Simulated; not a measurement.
# Ba2B6Bi2, HSE06: a self-consistent calculation at fixed positions

Program: an electronic-structure code (development build), plane waves with its own PAW datasets. The cell is a known structure type with other elements put in, at an estimated volume. It was generated, and needn't be a real material.

## Input

Lengths are in Å, energies in eV and positions fractional. Keys for the starting density, mixing and convergence are left out.

```yaml
crystal:
  lattice:
    - [3.01027, 3.007264, 4.24818]
    - [3.01027, -3.007264, 4.24818]
    - [3.053269, 3.007264, -4.24818]
  atoms:
    - { symbol: Ba, position: [0.2506, 0.5085, 0.2579] }
    - { symbol: Ba, position: [0.7494, 0.4915, 0.7421] }
    - { symbol: B, position: [0.2602, 0.0698, 0.8096] }
    - { symbol: B, position: [0.7398, 0.9302, 0.1904] }
    - { symbol: Bi, position: [0.0, 0.0, 0.0] }
    - { symbol: B, position: [0.2165, 0.0063, 0.298] }
    - { symbol: B, position: [0.2917, 0.4855, 0.702] }
    - { symbol: B, position: [0.7835, 0.9937, 0.702] }
    - { symbol: B, position: [0.7083, 0.5145, 0.298] }
    - { symbol: Bi, position: [0.5, 0.0, 0.5] }
kpoints:
  mp_grid: { grid: [2, 3, 2], shift: [0, 0, 0] }
magnetization:
  spin_polarized: false
scf:
  occupations: { method: fermi_dirac }
hamiltonian:
  pseudopotentials: { kind: paw }
  xc: hse06
basis:
  ecutwfc: 420
```

## Result

The hybrid ran on the mesh above. Its free energy and density were then corrected to a 4×4×4 mesh, by adding the change that a PBE run showed between the two meshes.

- Free energy: -37620.5780 eV per cell, -3762.0578 eV per atom (its zero depends on the PAW datasets)
- Valence electrons: 68
- k-points at the start of the run: 8
- Spin: not polarised

Electrons near each atom are the smooth valence density's integral over a sphere (radii in Å: Ba 1.40, B 1.15, Bi 1.40). The spheres may overlap, only waves up to 11 Å⁻¹ are summed, and the values aren't ionic charges.

| Atom | Electrons |
|---|---|
| Ba 1 | 7.58 |
| Ba 2 | 7.58 |
| B 3 | 2.75 |
| B 4 | 2.75 |
| Bi 5 | 13.41 |
| B 6 | 2.77 |
| B 7 | 2.76 |
| B 8 | 2.77 |
| B 9 | 2.76 |
| Bi 10 | 13.85 |

Long-wave Fourier components of the smooth valence density, as its integral over the cell times exp(-iG·r), in electrons:

| h k l | d, Å | Re | Im |
|---|---|---|---|
| 0 0 1 | 4.947 | -1.69 | 0.00 |
| 1 1 0 | 4.924 | 0.12 | 0.00 |
| 0 1 -1 | 4.909 | -0.55 | 0.00 |
| 1 0 0 | 4.909 | -0.54 | 0.00 |
| 0 1 0 | 4.270 | 13.3 | 0.00 |
| 1 0 1 | 4.270 | 13.3 | 0.00 |
| 1 1 -1 | 4.248 | 12.8 | 0.00 |
| 1 1 1 | 3.032 | 19.0 | 0.00 |
| 0 1 -2 | 3.017 | 20.1 | 0.00 |
| 1 0 -1 | 3.017 | 20.1 | 0.00 |
| 1 -1 1 | 3.007 | 19.8 | 0.00 |
| 1 2 -1 | 3.006 | 20.2 | 0.00 |
| 2 1 0 | 3.006 | 20.2 | 0.00 |
| 0 1 1 | 2.583 | 2.12 | 0.00 |

This state isn't known to be the ground state.
